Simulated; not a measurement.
# Ge4Cu2Fe4, PBE with spin-orbit coupling: a self-consistent calculation at fixed positions

Program: an electronic-structure code (development build), plane waves with its own PAW datasets. The cell is a crystal's, with a point defect. It was generated, and needn't be a real material.

## Input

Lengths are in Å, energies in eV and positions fractional. Keys for the starting density, mixing and convergence are left out.

```yaml
crystal:
  lattice:
    - [4.979781, 0.004754, -0.005077]
    - [0.003792, 3.974374, -0.000277]
    - [-0.006912, -0.000473, 6.796873]
  atoms:
    - { symbol: Ge, position: [0.250246, 0.495229, 0.799073] }
    - { symbol: Cu, position: [0.749198, 0.501672, 0.209571] }
    - { symbol: Cu, position: [0.998534, 0.014656, 0.991598] }
    - { symbol: Ge, position: [0.502741, 0.010524, 0.002857] }
    - { symbol: Fe, position: [0.254023, 0.489856, 0.156322] }
    - { symbol: Fe, position: [0.751279, 0.496076, 0.841117] }
    - { symbol: Fe, position: [0.007409, 0.486487, 0.497124] }
    - { symbol: Fe, position: [0.495533, 0.499505, 0.501709] }
    - { symbol: Ge, position: [0.232349, 0.012143, 0.371591] }
    - { symbol: Ge, position: [0.749038, 0.989392, 0.613826] }
kpoints:
  mp_grid: { grid: [4, 5, 3], shift: [0.5, 0.5, 0.5] }
magnetization:
  noncollinear: true
  spin_orbit: true
scf:
  occupations: { method: cold, width: 0.2997 }
hamiltonian:
  pseudopotentials: { kind: paw_fr }
  xc: pbe
basis:
  ecutwfc: 420
```

## Result

- Free energy: -48352.8628 eV per cell, -4835.2863 eV per atom (its zero depends on the PAW datasets)
- Energy extrapolated to zero smearing: -48352.8834 eV per cell
- Valence electrons: 158
- k-points at the start of the run: 30
- Spin: spinor wavefunctions, with every site's spin moment under 0.01 μB

Electrons near each atom are the smooth valence density's integral over a sphere (radii in Å: Ge 1.40, Cu 1.40, Fe 1.40). The spheres may overlap, only waves up to 11 Å⁻¹ are summed, and the values aren't ionic charges.

| Atom | Electrons |
|---|---|
| Ge 1 | 13.28 |
| Cu 2 | 18.79 |
| Cu 3 | 18.79 |
| Ge 4 | 13.15 |
| Fe 5 | 16.11 |
| Fe 6 | 16.09 |
| Fe 7 | 16.20 |
| Fe 8 | 16.15 |
| Ge 9 | 13.18 |
| Ge 10 | 13.11 |

Long-wave Fourier components of the smooth valence density, as its integral over the cell times exp(-iG·r), in electrons:

| h k l | d, Å | Re | Im |
|---|---|---|---|
| 0 0 1 | 6.797 | 7.05 | -5.28 |
| 1 0 0 | 4.980 | 6.05 | 4.56 |
| 1 0 -1 | 4.021 | 15.1 | 0.94 |
| 1 0 1 | 4.013 | -6.78 | 1.29 |
| 0 1 0 | 3.974 | -30.4 | -4.82 |
| 0 1 -1 | 3.431 | 15.7 | -6.56 |
| 0 1 1 | 3.431 | 13.8 | 3.26 |
| 0 0 2 | 3.398 | 19.5 | -0.17 |
| 1 1 0 | 3.109 | 3.93 | -5.46 |
| 1 -1 0 | 3.103 | 8.63 | -1.96 |
| 1 1 -1 | 2.829 | 21.7 | -2.37 |
| 1 1 1 | 2.826 | -12.0 | -0.55 |
| 1 -1 -1 | 2.824 | 20.4 | -1.34 |
| 1 -1 1 | 2.822 | -13.3 | -2.78 |

A later search on this cell and these settings reached a state 45 meV per atom lower, so the state above isn't the ground state.
